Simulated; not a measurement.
# Ga2Pb4O10, r2SCAN: a self-consistent calculation at fixed positions

Program: an electronic-structure code (development build), plane waves with its own PAW datasets. The cell is a known structure type with other elements put in, then strained and with its atoms displaced. It was generated, and needn't be a real material.

## Input

Lengths are in Å, energies in eV and positions fractional. Keys for the starting density, mixing and convergence are left out.

```yaml
crystal:
  lattice:
    - [0.012587, 5.91519, 0.00776]
    - [7.224662, -2.942071, 0.012786]
    - [3.125784, -0.002079, -6.702078]
  atoms:
    - { symbol: Ga, position: [0.164574, 0.3286, 0.341295] }
    - { symbol: Ga, position: [0.834523, 0.646024, 0.656629] }
    - { symbol: Pb, position: [0.51675, 0.04774, 0.723569] }
    - { symbol: Pb, position: [0.461627, 0.948235, 0.266881] }
    - { symbol: O, position: [0.405383, 0.329433, 0.213199] }
    - { symbol: O, position: [0.070819, 0.654354, 0.767876] }
    - { symbol: O, position: [0.594912, 0.667296, 0.776744] }
    - { symbol: O, position: [0.935567, 0.34976, 0.2124] }
    - { symbol: O, position: [0.301722, 0.574854, 0.370613] }
    - { symbol: O, position: [0.73956, 0.441458, 0.626012] }
    - { symbol: O, position: [0.263526, 0.006601, 0.00438] }
    - { symbol: O, position: [0.749435, 0.001588, 0.003159] }
    - { symbol: Pb, position: [0.173495, 0.283249, 0.902574] }
    - { symbol: Pb, position: [0.844123, 0.712409, 0.117195] }
    - { symbol: O, position: [0.069816, 0.14262, 0.583447] }
    - { symbol: O, position: [0.946384, 0.862422, 0.403361] }
kpoints:
  mp_grid: { grid: [4, 3, 3], shift: [0.0, 0.0, 0.5] }
magnetization:
  spin_polarized: false
scf:
  occupations: { method: gaussian, width: 0.0397 }
  lower_state_search: "off"
hamiltonian:
  pseudopotentials: { kind: paw }
  xc: r2scan
basis:
  ecutwfc: 500
```

## Result

- Free energy: -60930.7623 eV per cell, -3808.1726 eV per atom (its zero depends on the PAW datasets)
- Energy extrapolated to zero smearing: -60930.7513 eV per cell
- Valence electrons: 142
- k-points at the start of the run: 19
- Spin: not polarised

Electrons near each atom are the smooth valence density's integral over a sphere (radii in Å: Ga 1.40, Pb 1.40, O 0.95). The spheres may overlap, only waves up to 11 Å⁻¹ are summed, and the values aren't ionic charges.

| Atom | Electrons |
|---|---|
| Ga 1 | 14.44 |
| Ga 2 | 15.09 |
| Pb 3 | 11.68 |
| Pb 4 | 11.75 |
| O 5 | 5.59 |
| O 6 | 5.64 |
| O 7 | 5.52 |
| O 8 | 5.59 |
| O 9 | 5.49 |
| O 10 | 5.71 |
| O 11 | 5.61 |
| O 12 | 5.54 |
| Pb 13 | 11.65 |
| Pb 14 | 11.64 |
| O 15 | 5.54 |
| O 16 | 5.46 |

Long-wave Fourier components of the smooth valence density, as its integral over the cell times exp(-iG·r), in electrons:

| h k l | d, Å | Re | Im |
|---|---|---|---|
| 0 0 1 | 6.709 | 0.40 | -1.89 |
| 0 1 0 | 6.560 | 0.58 | -0.65 |
| 0 1 1 | 6.162 | 4.07 | -3.12 |
| 1 0 0 | 5.402 | 9.59 | -2.44 |
| 1 -1 0 | 5.382 | 11.5 | -3.23 |
| 1 -1 -1 | 4.610 | -12.6 | 2.75 |
| 1 0 1 | 4.610 | -17.6 | -1.62 |
| 0 1 -1 | 3.936 | 16.8 | 0.14 |
| 1 0 -1 | 3.895 | 11.4 | -0.04 |
| 1 -1 1 | 3.880 | 16.6 | -1.13 |
| 0 1 2 | 3.679 | 23.2 | -1.73 |
| 1 1 1 | 3.672 | -0.85 | 1.23 |
| 1 -2 -1 | 3.660 | 6.70 | -2.36 |
| 0 2 1 | 3.605 | 33.0 | 5.17 |

This state isn't known to be the ground state.
